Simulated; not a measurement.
# Al2Si2F6, LDA: a self-consistent calculation at fixed positions

Program: an electronic-structure code (development build), plane waves with its own PAW datasets. The cell is a known structure type with other elements put in, at an estimated volume. It was generated, and needn't be a real material.

## Input

Lengths are in Å, energies in eV and positions fractional. Keys for the starting density, mixing and convergence are left out.

```yaml
crystal:
  lattice:
    - [5.03439, 0.0, 0.0]
    - [-2.517195, 4.359916, 0.0]
    - [-2.517195, 1.453305, 5.167327]
  atoms:
    - { symbol: Al, position: [0.0, 0.0, 0.0] }
    - { symbol: Al, position: [0.5, 0.5, 0.5] }
    - { symbol: Si, position: [0.25, 0.75, 0.75] }
    - { symbol: Si, position: [0.75, 0.25, 0.25] }
    - { symbol: F, position: [0.94099, 0.75, 0.75] }
    - { symbol: F, position: [0.25, 0.44099, 0.75] }
    - { symbol: F, position: [0.55901, 0.05901, 0.75] }
    - { symbol: F, position: [0.05901, 0.25, 0.25] }
    - { symbol: F, position: [0.75, 0.55901, 0.25] }
    - { symbol: F, position: [0.44099, 0.94099, 0.25] }
kpoints:
  mp_grid: { grid: [4, 4, 4], shift: [0.0, 0.0, 0.5] }
magnetization:
  spin_polarized: false
scf:
  occupations: { method: cold, width: 0.0721 }
  lower_state_search: "off"
hamiltonian:
  pseudopotentials: { kind: paw }
  xc: lda
basis:
  ecutwfc: 420
```

## Result

- Free energy: -6995.0720 eV per cell, -699.5072 eV per atom (its zero depends on the PAW datasets)
- Energy extrapolated to zero smearing: -6995.0695 eV per cell
- Valence electrons: 56
- k-points at the start of the run: 10
- Spin: not polarised

Electrons near each atom are the smooth valence density's integral over a sphere (radii in Å: Al 1.40, Si 1.40, F 0.96). The spheres may overlap, only waves up to 11 Å⁻¹ are summed, and the values aren't ionic charges.

| Atom | Electrons |
|---|---|
| Al 1 | 2.19 |
| Al 2 | 2.19 |
| Si 3 | 7.67 |
| Si 4 | 7.67 |
| F 5 | 6.86 |
| F 6 | 6.86 |
| F 7 | 6.86 |
| F 8 | 6.86 |
| F 9 | 6.86 |
| F 10 | 6.86 |

Long-wave Fourier components of the smooth valence density, as its integral over the cell times exp(-iG·r), in electrons:

| h k l | d, Å | Re | Im |
|---|---|---|---|
| 0 1 1 | 3.800 | -4.68 | 0.00 |
| 1 0 -1 | 3.800 | -4.68 | 0.00 |
| 1 -1 0 | 3.800 | -4.68 | 0.00 |
| 1 0 1 | 2.897 | 5.40 | 0.00 |
| 1 -1 -2 | 2.897 | 5.40 | 0.00 |
| 0 1 -1 | 2.897 | 5.40 | 0.00 |
| 0 0 2 | 2.584 | -29.8 | 0.00 |
| 1 -2 -1 | 2.517 | -12.5 | 0.00 |
| 1 1 0 | 2.517 | -12.5 | 0.00 |
| 2 -1 -1 | 2.517 | -12.5 | 0.00 |
| 1 1 1 | 2.263 | -22.7 | 0.00 |
| 1 -2 0 | 2.263 | -22.7 | 0.00 |
| 1 -2 -2 | 2.263 | 22.7 | 0.00 |
| 2 -1 0 | 2.263 | 22.7 | 0.00 |

This state isn't known to be the ground state.
